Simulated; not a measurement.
# Sc4Pt6Si4, a composed functional: a self-consistent calculation at fixed positions

Program: an electronic-structure code (development build), plane waves with its own PAW datasets. The cell is strained, with displaced atoms. It was generated, and needn't be a real material.

## Input

Lengths are in Å, energies in eV and positions fractional. Keys for the starting density, mixing and convergence are left out.

```yaml
crystal:
  lattice:
    - [6.402455, -0.008574, -0.004852]
    - [-0.011723, 8.724005, 0.028686]
    - [-0.003082, 0.013326, 4.050283]
  atoms:
    - { symbol: Sc, position: [0.374713, 0.173899, 0.018746] }
    - { symbol: Sc, position: [0.593219, 0.861076, 0.036196] }
    - { symbol: Sc, position: [0.880823, 0.345226, 0.969439] }
    - { symbol: Sc, position: [0.09472, 0.661838, 0.971754] }
    - { symbol: Pt, position: [0.173476, 0.443499, 0.486058] }
    - { symbol: Pt, position: [0.81169, 0.586049, 0.474409] }
    - { symbol: Pt, position: [0.713054, 0.074848, 0.558932] }
    - { symbol: Pt, position: [0.294664, 0.903117, 0.469848] }
    - { symbol: Pt, position: [0.982928, 0.981679, 0.012299] }
    - { symbol: Pt, position: [0.520327, 0.484657, 0.997534] }
    - { symbol: Si, position: [0.114832, 0.151773, 0.487826] }
    - { symbol: Si, position: [0.91263, 0.863482, 0.483387] }
    - { symbol: Si, position: [0.600473, 0.350424, 0.476367] }
    - { symbol: Si, position: [0.428989, 0.611194, 0.536868] }
kpoints:
  mp_grid: { grid: [3, 2, 5], shift: [0.5, 0.0, 0.0] }
magnetization:
  spin_polarized: false
scf:
  occupations: { method: fermi_dirac }
  lower_state_search: "off"
hamiltonian:
  pseudopotentials: { kind: paw }
  xc: { exchange: rpw86, correlation: pbe }
basis:
  ecutwfc: 420
```

## Result

- Free energy: -86832.5682 eV per cell, -6202.3263 eV per atom (its zero depends on the PAW datasets)
- Energy extrapolated to zero smearing: -86832.4983 eV per cell
- Valence electrons: 168
- k-points at the start of the run: 16
- Spin: not polarised

Electrons near each atom are the smooth valence density's integral over a sphere (radii in Å: Sc 1.40, Pt 1.40, Si 1.40). The spheres may overlap, only waves up to 11 Å⁻¹ are summed, and the values aren't ionic charges.

| Atom | Electrons |
|---|---|
| Sc 1 | 9.66 |
| Sc 2 | 9.68 |
| Sc 3 | 9.73 |
| Sc 4 | 9.66 |
| Pt 5 | 17.28 |
| Pt 6 | 17.27 |
| Pt 7 | 17.22 |
| Pt 8 | 17.12 |
| Pt 9 | 17.39 |
| Pt 10 | 17.46 |
| Si 11 | 3.71 |
| Si 12 | 4.43 |
| Si 13 | 4.02 |
| Si 14 | 4.32 |

Long-wave Fourier components of the smooth valence density, as its integral over the cell times exp(-iG·r), in electrons:

| h k l | d, Å | Re | Im |
|---|---|---|---|
| 0 1 0 | 8.724 | -1.72 | 3.39 |
| 1 0 0 | 6.402 | 5.26 | 4.29 |
| 1 -1 0 | 5.168 | -0.25 | -3.15 |
| 1 1 0 | 5.155 | 4.78 | 4.67 |
| 0 2 0 | 4.362 | 43.6 | 6.19 |
| 0 0 1 | 4.050 | -2.78 | -1.85 |
| 0 1 1 | 3.683 | 6.45 | -3.67 |
| 0 1 -1 | 3.664 | -2.38 | -4.48 |
| 1 -2 0 | 3.609 | -15.5 | 7.71 |
| 1 2 0 | 3.600 | 20.6 | 2.37 |
| 1 0 -1 | 3.425 | 1.26 | 1.73 |
| 1 0 1 | 3.421 | -9.09 | 3.38 |
| 2 0 0 | 3.201 | -5.06 | -0.23 |
| 1 -1 -1 | 3.196 | 28.9 | -0.36 |

This state isn't known to be the ground state.
